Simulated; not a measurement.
# Sr2Mn, a composed functional: a self-consistent calculation at fixed positions

Program: an electronic-structure code (development build), plane waves with its own PAW datasets. The cell is a known structure type with other elements put in, then strained and with its atoms displaced. It was generated, and needn't be a real material.

## Input

Lengths are in Å, energies in eV and positions fractional. Keys for the starting density, mixing and convergence are left out.

```yaml
crystal:
  lattice:
    - [-0.000587, 3.865154, -0.000456]
    - [3.864309, -0.000587, 0.000432]
    - [1.93108, 1.933109, -6.995868]
  atoms:
    - { symbol: Sr, position: [0.405438, 0.344877, 0.255983] }
    - { symbol: Sr, position: [0.639527, 0.610404, 0.780617] }
    - { symbol: Mn, position: [0.011874, 0.018613, 0.009027] }
kpoints:
  mp_grid: { grid: [3, 3, 2], shift: [0, 0, 0] }
magnetization:
  spin_polarized: false
scf:
  occupations: { method: fermi_dirac }
hamiltonian:
  pseudopotentials: { kind: paw }
  xc: { preset: r2scan0, exx: 0.064 }
basis:
  ecutwfc: 500
```

## Result

The hybrid ran on the mesh above. Its free energy and density were then corrected to a 5×5×3 mesh, by adding the change that an r2SCAN run showed between the two meshes.

- Free energy: -11009.2880 eV per cell, -3669.7627 eV per atom (its zero depends on the PAW datasets)
- Valence electrons: 35
- k-points at the start of the run: 10
- Spin: not polarised

Electrons near each atom are the smooth valence density's integral over a sphere (radii in Å: Sr 1.40, Mn 1.40). The spheres may overlap, only waves up to 11 Å⁻¹ are summed, and the values aren't ionic charges.

| Atom | Electrons |
|---|---|
| Sr 1 | 8.07 |
| Sr 2 | 8.09 |
| Mn 3 | 14.13 |

Long-wave Fourier components of the smooth valence density, as its integral over the cell times exp(-iG·r), in electrons:

| h k l | d, Å | Re | Im |
|---|---|---|---|
| 0 0 1 | 6.996 | 15.3 | -0.94 |
| 1 0 1 | 3.726 | 3.60 | 0.57 |
| 1 0 0 | 3.725 | 3.29 | 0.33 |
| 0 1 0 | 3.725 | 3.88 | -2.45 |
| 0 1 1 | 3.725 | 2.40 | -2.25 |
| 0 0 2 | 3.498 | 0.85 | 1.14 |
| 1 0 2 | 2.976 | 15.5 | -4.01 |
| 0 1 -1 | 2.976 | 16.3 | 0.93 |
| 1 0 -1 | 2.976 | 15.9 | -0.31 |
| 0 1 2 | 2.975 | 14.9 | -2.81 |
| 1 -1 0 | 2.733 | 17.6 | -1.83 |
| 1 1 1 | 2.732 | 17.6 | -3.36 |
| 1 -1 1 | 2.546 | 8.98 | -0.02 |
| 1 -1 -1 | 2.546 | 10.4 | 0.72 |

This state isn't known to be the ground state.
